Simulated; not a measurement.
# S6Ge2Cs2, PBE with spin-orbit coupling: a self-consistent calculation at fixed positions

Program: an electronic-structure code (development build), plane waves with its own PAW datasets. The cell is a known structure type with other elements put in, at an estimated volume. It was generated, and needn't be a real material.

## Input

Lengths are in Å, energies in eV and positions fractional. Keys for the starting density, mixing and convergence are left out.

```yaml
crystal:
  lattice:
    - [7.420762, 0.0, 0.0]
    - [0.0, 7.420762, 0.0]
    - [0.0, 0.0, 5.269489]
  atoms:
    - { symbol: S, position: [0.0, 0.0, 0.0] }
    - { symbol: S, position: [0.5, 0.5, 0.0] }
    - { symbol: S, position: [0.7763, 0.2763, 0.5] }
    - { symbol: S, position: [0.7237, 0.7763, 0.5] }
    - { symbol: S, position: [0.2237, 0.7237, 0.5] }
    - { symbol: S, position: [0.2763, 0.2237, 0.5] }
    - { symbol: Ge, position: [0.0, 0.0, 0.5] }
    - { symbol: Ge, position: [0.5, 0.5, 0.5] }
    - { symbol: Cs, position: [0.5, 0.0, 0.0] }
    - { symbol: Cs, position: [0.0, 0.5, 0.0] }
kpoints:
  mp_grid: { grid: [3, 3, 4], shift: [0.0, 0.0, 0.5] }
magnetization:
  noncollinear: true
  spin_orbit: true
scf:
  occupations: { method: fermi_dirac }
hamiltonian:
  pseudopotentials: { kind: paw_fr }
  xc: pbe
basis:
  ecutwfc: 420
```

## Result

- Free energy: -25353.5933 eV per cell, -2535.3593 eV per atom (its zero depends on the PAW datasets)
- Energy extrapolated to zero smearing: -25353.4000 eV per cell
- Valence electrons: 82
- k-points at the start of the run: 6
- Spin: spinor wavefunctions, with every site's spin moment under 0.01 μB

Electrons near each atom are the smooth valence density's integral over a sphere (radii in Å: S 1.32, Ge 1.40, Cs 1.40). The spheres may overlap, only waves up to 11 Å⁻¹ are summed, and the values aren't ionic charges.

| Atom | Electrons |
|---|---|
| S 1 | 5.05 |
| S 2 | 5.05 |
| S 3 | 5.05 |
| S 4 | 5.05 |
| S 5 | 5.05 |
| S 6 | 5.05 |
| Ge 7 | 12.49 |
| Ge 8 | 12.49 |
| Cs 9 | 6.67 |
| Cs 10 | 6.67 |

Long-wave Fourier components of the smooth valence density, as its integral over the cell times exp(-iG·r), in electrons:

| h k l | d, Å | Re | Im |
|---|---|---|---|
| 0 0 1 | 5.269 | -20.9 | 0.00 |
| 1 1 0 | 5.247 | 20.4 | 0.00 |
| 1 -1 0 | 5.247 | 20.4 | 0.00 |
| 1 1 1 | 3.718 | -22.2 | 0.00 |
| 1 1 -1 | 3.718 | -22.2 | 0.00 |
| 1 -1 1 | 3.718 | -22.2 | 0.00 |
| 1 -1 -1 | 3.718 | -22.2 | 0.00 |
| 0 2 0 | 3.710 | 23.3 | 0.00 |
| 2 0 0 | 3.710 | 23.3 | 0.00 |
| 1 2 0 | 3.319 | -3.90 | 0.00 |
| 1 -2 0 | 3.319 | 3.90 | 0.00 |
| 2 1 0 | 3.319 | 3.90 | 0.00 |
| 2 -1 0 | 3.319 | -3.90 | 0.00 |
| 0 2 1 | 3.034 | 2.11 | 0.00 |

This state isn't known to be the ground state.
